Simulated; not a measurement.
# Co2N4C2, a composed functional: a self-consistent calculation at fixed positions

Program: an electronic-structure code (development build), plane waves with its own PAW datasets. The cell is strained, with displaced atoms. It was generated, and needn't be a real material.

## Input

Lengths are in Å, energies in eV and positions fractional. Keys for the starting density, mixing and convergence are left out.

```yaml
crystal:
  lattice:
    - [1.592028, 2.828206, 0.12192]
    - [-1.620187, 2.844464, 0.079972]
    - [0.122598, 0.340668, 9.223998]
  atoms:
    - { symbol: Co, position: [0.991696, 0.009151, 0.497203] }
    - { symbol: Co, position: [0.99418, 0.009168, 0.997203] }
    - { symbol: "N", position: [0.668781, 0.662023, 0.380849] }
    - { symbol: "N", position: [0.328488, 0.334095, 0.874709] }
    - { symbol: "N", position: [0.650993, 0.683071, 0.120407] }
    - { symbol: "N", position: [0.33952, 0.342585, 0.619089] }
    - { symbol: C, position: [0.675668, 0.669655, 0.253458] }
    - { symbol: C, position: [0.331872, 0.339368, 0.747162] }
kpoints:
  mp_grid: { grid: [4, 4, 1], shift: [0, 0, 0] }
magnetization:
  spin_polarized: false
scf:
  occupations: { method: gaussian, width: 0.2663 }
hamiltonian:
  pseudopotentials: { kind: paw }
  xc: { exchange: pbe, correlation: pbe, exx: { coeff: 0.1 } }
basis:
  ecutwfc: 420
```

## Result

The hybrid ran on the mesh above. Its free energy and density were then corrected to a 6×6×2 mesh, by adding the change that a PBE run showed between the two meshes.

- Free energy: -12284.4883 eV per cell, -1535.5610 eV per atom (its zero depends on the PAW datasets)
- Valence electrons: 62
- k-points at the start of the run: 10
- Spin: not polarised

Electrons near each atom are the smooth valence density's integral over a sphere (radii in Å: Co 1.39, N 1.02, C 1.06). The spheres may overlap, only waves up to 11 Å⁻¹ are summed, and the values aren't ionic charges.

| Atom | Electrons |
|---|---|
| Co 1 | 16.55 |
| Co 2 | 16.44 |
| N 3 | 5.46 |
| N 4 | 5.45 |
| N 5 | 5.31 |
| N 6 | 5.44 |
| C 7 | 5.41 |
| C 8 | 5.60 |

Long-wave Fourier components of the smooth valence density, as the integral over the cell of the density times exp(-iG·r), in electrons:

| h k l | d, Å | Re | Im |
|---|---|---|---|
| 0 0 1 | 9.204 | -0.30 | 0.11 |
| 0 0 2 | 4.602 | 24.3 | 1.04 |
| 0 0 3 | 3.068 | -0.11 | -0.21 |
| 1 1 0 | 2.830 | 16.0 | -0.10 |
| 0 1 0 | 2.807 | 15.7 | -1.16 |
| 1 0 0 | 2.780 | 15.6 | 0.96 |
| 1 1 1 | 2.762 | -11.2 | -0.11 |
| 1 0 1 | 2.705 | 10.7 | -0.36 |
| 0 1 1 | 2.694 | 11.1 | -0.28 |
| 0 1 -1 | 2.676 | -10.2 | 0.51 |
| 1 1 -1 | 2.652 | 10.4 | -0.56 |
| 1 0 -1 | 2.618 | -10.3 | -0.37 |
| 1 1 2 | 2.493 | 24.4 | -0.03 |
| 1 0 2 | 2.444 | 23.3 | 2.31 |

This state isn't known to be the ground state. Spin polarisation was switched off, and a magnetic state may lie much lower.
